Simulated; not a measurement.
# B2Si, a composed functional: a self-consistent calculation at fixed positions

Program: an electronic-structure code (development build), plane waves with its own PAW datasets. The cell is a known structure type with other elements put in, at an estimated volume. It was generated, and needn't be a real material.

## Input

Lengths are in Å, energies in eV and positions fractional. Keys for the starting density, mixing and convergence are left out.

```yaml
crystal:
  lattice:
    - [3.019215, 0.0, 0.0]
    - [-1.509607, 2.614717, 0.0]
    - [0.0, 0.0, 3.384598]
  atoms:
    - { symbol: B, position: [0.3333, 0.6667, 0.5] }
    - { symbol: B, position: [0.6666, 0.3333, 0.5] }
    - { symbol: Si, position: [0.0, 0.0, 0.0] }
kpoints:
  mp_grid: { grid: [4, 4, 3], shift: [0, 0, 0] }
magnetization:
  spin_polarized: false
scf:
  occupations: { method: fermi_dirac }
hamiltonian:
  pseudopotentials: { kind: paw }
  xc:
    exchange: pbe
    correlation: pbe
    exx: { coeff: 0.153, omega: 0.166 }
basis:
  ecutwfc: 420
```

## Result

The hybrid ran on the mesh above. Its free energy and density were then corrected to a 7×7×5 mesh, by adding the change that a PBE run showed between the two meshes.

- Free energy: -946.2258 eV per cell, -315.4086 eV per atom (its zero depends on the PAW datasets)
- Valence electrons: 10
- k-points at the start of the run: 14
- Spin: not polarised

Electrons near each atom are the smooth valence density's integral over a sphere (radii in Å: B 1.15, Si 1.40). The spheres may overlap, only waves up to 11 Å⁻¹ are summed, and the values aren't ionic charges.

| Atom | Electrons |
|---|---|
| B 1 | 3.32 |
| B 2 | 3.32 |
| Si 3 | 3.46 |

Long-wave Fourier components of the smooth valence density, as its integral over the cell times exp(-iG·r), in electrons:

| h k l | d, Å | Re | Im |
|---|---|---|---|
| 0 0 1 | 3.385 | -1.92 | 0.00 |
| 0 1 0 | 2.615 | -0.52 | 0.00 |
| 1 0 0 | 2.615 | -0.52 | 0.00 |
| 1 -1 0 | 2.615 | -0.52 | 0.00 |
| 0 1 1 | 2.069 | 0.67 | 0.00 |
| 0 1 -1 | 2.069 | 0.67 | 0.00 |
| 1 0 1 | 2.069 | 0.67 | 0.00 |
| 1 0 -1 | 2.069 | 0.67 | 0.00 |
| 1 -1 1 | 2.069 | 0.67 | 0.00 |
| 1 -1 -1 | 2.069 | 0.67 | 0.00 |
| 0 0 2 | 1.692 | 0.34 | 0.00 |
| 1 1 0 | 1.510 | -0.21 | 0.00 |
| 1 -2 0 | 1.510 | -0.21 | 0.00 |
| 2 -1 0 | 1.510 | -0.21 | 0.00 |

This state isn't known to be the ground state.
